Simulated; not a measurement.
# Al2GeTe4, PBE with spin-orbit coupling: a self-consistent calculation at fixed positions

Program: an electronic-structure code (development build), plane waves with its own PAW datasets. The cell is a known structure type with other elements put in, at an estimated volume. It was generated, and needn't be a real material.

## Input

Lengths are in Å, energies in eV and positions fractional. Keys for the starting density, mixing and convergence are left out.

```yaml
crystal:
  lattice:
    - [0.0, 5.911291, 0.0]
    - [5.911291, 0.0, 0.0]
    - [2.955645, 2.955645, -5.909359]
  atoms:
    - { symbol: Al, position: [0.5, 0.5, 0.0] }
    - { symbol: Al, position: [0.75, 0.25, 0.5] }
    - { symbol: Ge, position: [0.0, 0.0, 0.0] }
    - { symbol: Te, position: [0.375, 0.375, 0.75] }
    - { symbol: Te, position: [0.625, 0.125, 0.25] }
    - { symbol: Te, position: [0.875, 0.875, 0.75] }
    - { symbol: Te, position: [0.125, 0.625, 0.25] }
kpoints:
  mp_grid: { grid: [4, 4, 3], shift: [0.0, 0.0, 0.0] }
magnetization:
  noncollinear: true
  spin_orbit: true
scf:
  occupations: { method: cold, width: 0.0543 }
hamiltonian:
  pseudopotentials: { kind: paw_fr }
  xc: pbe
basis:
  ecutwfc: 420
```

## Result

- Free energy: -33300.8874 eV per cell, -4757.2696 eV per atom (its zero depends on the PAW datasets)
- Energy extrapolated to zero smearing: -33300.8876 eV per cell
- Valence electrons: 84
- k-points at the start of the run: 26
- Spin: spinor wavefunctions, with every site's spin moment under 0.01 μB

Electrons near each atom are the smooth valence density's integral over a sphere (radii in Å: Al 1.40, Ge 1.40, Te 1.40). The spheres may overlap, only waves up to 11 Å⁻¹ are summed, and the values aren't ionic charges.

| Atom | Electrons |
|---|---|
| Al 1 | 2.27 |
| Al 2 | 2.26 |
| Ge 3 | 13.13 |
| Te 4 | 14.31 |
| Te 5 | 14.31 |
| Te 6 | 14.31 |
| Te 7 | 14.31 |

Long-wave Fourier components of the smooth valence density, as its integral over the cell times exp(-iG·r), in electrons:

| h k l | d, Å | Re | Im |
|---|---|---|---|
| 0 0 1 | 5.909 | 12.4 | 0.00 |
| 0 1 0 | 5.287 | 10.4 | -1.65 |
| 1 0 0 | 5.287 | 10.4 | 1.65 |
| 0 1 1 | 5.287 | 10.4 | 1.65 |
| 1 0 1 | 5.287 | 10.4 | -1.65 |
| 1 1 1 | 4.180 | 11.1 | 0.00 |
| 1 -1 0 | 4.180 | 11.1 | 0.00 |
| 1 1 0 | 3.413 | 11.8 | 41.8 |
| 1 1 2 | 3.413 | 11.8 | -41.8 |
| 1 -1 1 | 3.413 | 11.8 | 41.8 |
| 1 -1 -1 | 3.413 | 11.8 | -41.8 |
| 0 1 -1 | 3.278 | 9.50 | 0.54 |
| 1 0 -1 | 3.278 | 9.50 | -0.54 |
| 0 1 2 | 3.278 | 9.50 | -0.54 |

This state isn't known to be the ground state.
